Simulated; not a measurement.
# HgS4Fe, PBE: a self-consistent calculation at fixed positions

Program: an electronic-structure code (development build), plane waves with its own PAW datasets. The cell is disordered. It was generated, and needn't be a real material.

## Input

Lengths are in Å, energies in eV and positions fractional. Keys for the starting density, mixing and convergence are left out.

```yaml
crystal:
  lattice:
    - [6.028063, -0.704375, 0.627705]
    - [0.745849, 6.842295, 0.872965]
    - [-0.545951, -0.003224, 6.801334]
  atoms:
    - { symbol: Hg, position: [0.172444, 0.654902, 0.632434] }
    - { symbol: S, position: [0.992953, 0.154297, 0.556108] }
    - { symbol: S, position: [0.174634, 0.426229, 0.118485] }
    - { symbol: S, position: [0.449367, 0.027434, 0.279931] }
    - { symbol: S, position: [0.488482, 0.198213, 0.779476] }
    - { symbol: Fe, position: [0.677031, 0.554961, 0.319702] }
kpoints:
  mp_grid: { grid: [3, 3, 3], shift: [0.0, 0.5, 0.0] }
magnetization:
  spin_polarized: false
scf:
  occupations: { method: cold, width: 0.0629 }
  lower_state_search: "off"
hamiltonian:
  pseudopotentials: { kind: paw }
  xc: pbe
basis:
  ecutwfc: 420
```

## Result

- Free energy: -21887.2981 eV per cell, -3647.8830 eV per atom (its zero depends on the PAW datasets)
- Energy extrapolated to zero smearing: -21887.2983 eV per cell
- Valence electrons: 60
- k-points at the start of the run: 14
- Spin: not polarised

Electrons near each atom are the smooth valence density's integral over a sphere (radii in Å: Hg 1.40, S 1.32, Fe 1.40). The spheres may overlap, only waves up to 11 Å⁻¹ are summed, and the values aren't ionic charges.

| Atom | Electrons |
|---|---|
| Hg 1 | 18.35 |
| S 2 | 4.70 |
| S 3 | 4.74 |
| S 4 | 4.72 |
| S 5 | 4.69 |
| Fe 6 | 14.58 |

Long-wave Fourier components of the smooth valence density, as its integral over the cell times exp(-iG·r), in electrons:

| h k l | d, Å | Re | Im |
|---|---|---|---|
| 0 1 0 | 6.891 | -18.9 | 7.58 |
| 0 0 1 | 6.775 | -19.3 | -1.63 |
| 1 0 0 | 6.100 | -0.49 | -8.76 |
| 0 1 1 | 5.139 | 3.31 | -4.49 |
| 1 0 1 | 4.586 | 12.7 | 12.6 |
| 1 1 0 | 4.573 | 2.55 | 3.26 |
| 0 1 -1 | 4.573 | 8.62 | -14.9 |
| 1 -1 0 | 4.561 | -8.91 | -5.71 |
| 1 0 -1 | 4.482 | -22.6 | -9.04 |
| 1 1 1 | 3.968 | -31.7 | 10.1 |
| 1 -1 -1 | 3.893 | 10.7 | 18.4 |
| 1 -1 1 | 3.683 | -1.44 | -13.8 |
| 1 1 -1 | 3.635 | 13.2 | -6.85 |
| 0 2 0 | 3.445 | 5.58 | -23.7 |

This state isn't known to be the ground state.
